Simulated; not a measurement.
# O6Tl6F2BC, a composed functional: a self-consistent calculation at fixed positions

Program: an electronic-structure code (development build), plane waves with its own PAW datasets. The cell is a crystal's, with a point defect. It was generated, and needn't be a real material.

## Input

Lengths are in Å, energies in eV and positions fractional. Keys for the starting density, mixing and convergence are left out.

```yaml
crystal:
  lattice:
    - [3.971076, 6.649347, 0.06856]
    - [-3.655841, 6.526047, -0.089692]
    - [0.127887, -0.011024, 6.194169]
  atoms:
    - { symbol: O, position: [0.677629, 0.502327, 0.249549] }
    - { symbol: O, position: [0.324356, 0.493377, 0.748401] }
    - { symbol: O, position: [0.812227, 0.175409, 0.253472] }
    - { symbol: O, position: [0.186456, 0.827317, 0.754274] }
    - { symbol: O, position: [0.012872, 0.306325, 0.251431] }
    - { symbol: O, position: [0.991877, 0.695318, 0.751289] }
    - { symbol: Tl, position: [0.251113, 0.909287, 0.251322] }
    - { symbol: Tl, position: [0.752689, 0.091637, 0.754458] }
    - { symbol: Tl, position: [0.840631, 0.74219, 0.24654] }
    - { symbol: Tl, position: [0.16083, 0.253146, 0.75284] }
    - { symbol: F, position: [0.502307, 0.994675, 0.994732] }
    - { symbol: F, position: [0.500302, 0.998615, 0.497771] }
    - { symbol: B, position: [0.832255, 0.32448, 0.250064] }
    - { symbol: C, position: [0.167312, 0.672681, 0.752587] }
    - { symbol: Tl, position: [0.410624, 0.341135, 0.253661] }
    - { symbol: Tl, position: [0.595812, 0.654134, 0.752516] }
kpoints:
  mp_grid: { grid: [3, 3, 3], shift: [0.0, 0.0, 0.5] }
magnetization:
  spin_polarized: false
scf:
  occupations: { method: gaussian, width: 0.2305 }
  lower_state_search: "off"
hamiltonian:
  pseudopotentials: { kind: paw }
  xc:
    exchange: { pbe: { weight: 1.0, kappa: 1.106, mu: 0.2612 } }
    correlation: pbesol
basis:
  ecutwfc: 420
```

## Result

- Free energy: -74721.7812 eV per cell, -4670.1113 eV per atom (its zero depends on the PAW datasets)
- Energy extrapolated to zero smearing: -74721.7011 eV per cell
- Valence electrons: 135
- k-points at the start of the run: 14
- Spin: not polarised

Electrons near each atom are the smooth valence density's integral over a sphere (radii in Å: O 0.95, Tl 1.40, F 0.96, B 1.15, C 1.06). The spheres may overlap, only waves up to 11 Å⁻¹ are summed, and the values aren't ionic charges.

| Atom | Electrons |
|---|---|
| O 1 | 5.85 |
| O 2 | 5.92 |
| O 3 | 5.94 |
| O 4 | 6.00 |
| O 5 | 5.78 |
| O 6 | 5.93 |
| Tl 7 | 11.12 |
| Tl 8 | 11.12 |
| Tl 9 | 11.12 |
| Tl 10 | 11.12 |
| F 11 | 6.64 |
| F 12 | 6.64 |
| B 13 | 6.97 |
| C 14 | 6.21 |
| Tl 15 | 11.12 |
| Tl 16 | 11.12 |

Long-wave Fourier components of the smooth valence density, as its integral over the cell times exp(-iG·r), in electrons:

| h k l | d, Å | Re | Im |
|---|---|---|---|
| 1 0 0 | 6.711 | -6.43 | -0.47 |
| 1 1 0 | 6.584 | -5.63 | 0.30 |
| 0 1 0 | 6.481 | 6.27 | 0.61 |
| 0 0 1 | 6.190 | 0.59 | 1.00 |
| 1 0 1 | 4.630 | 9.92 | 1.11 |
| 0 1 -1 | 4.563 | 10.3 | 0.85 |
| 1 1 -1 | 4.520 | 9.81 | -0.75 |
| 1 1 1 | 4.500 | -10.2 | 0.55 |
| 1 0 -1 | 4.474 | -9.25 | -0.22 |
| 0 1 1 | 4.395 | -9.84 | 0.51 |
| 2 1 0 | 3.871 | 0.93 | 0.37 |
| 1 -1 0 | 3.808 | -0.34 | -0.45 |
| 1 2 0 | 3.739 | -0.80 | -0.63 |
| 2 0 0 | 3.356 | -9.06 | -0.98 |

This state isn't known to be the ground state.
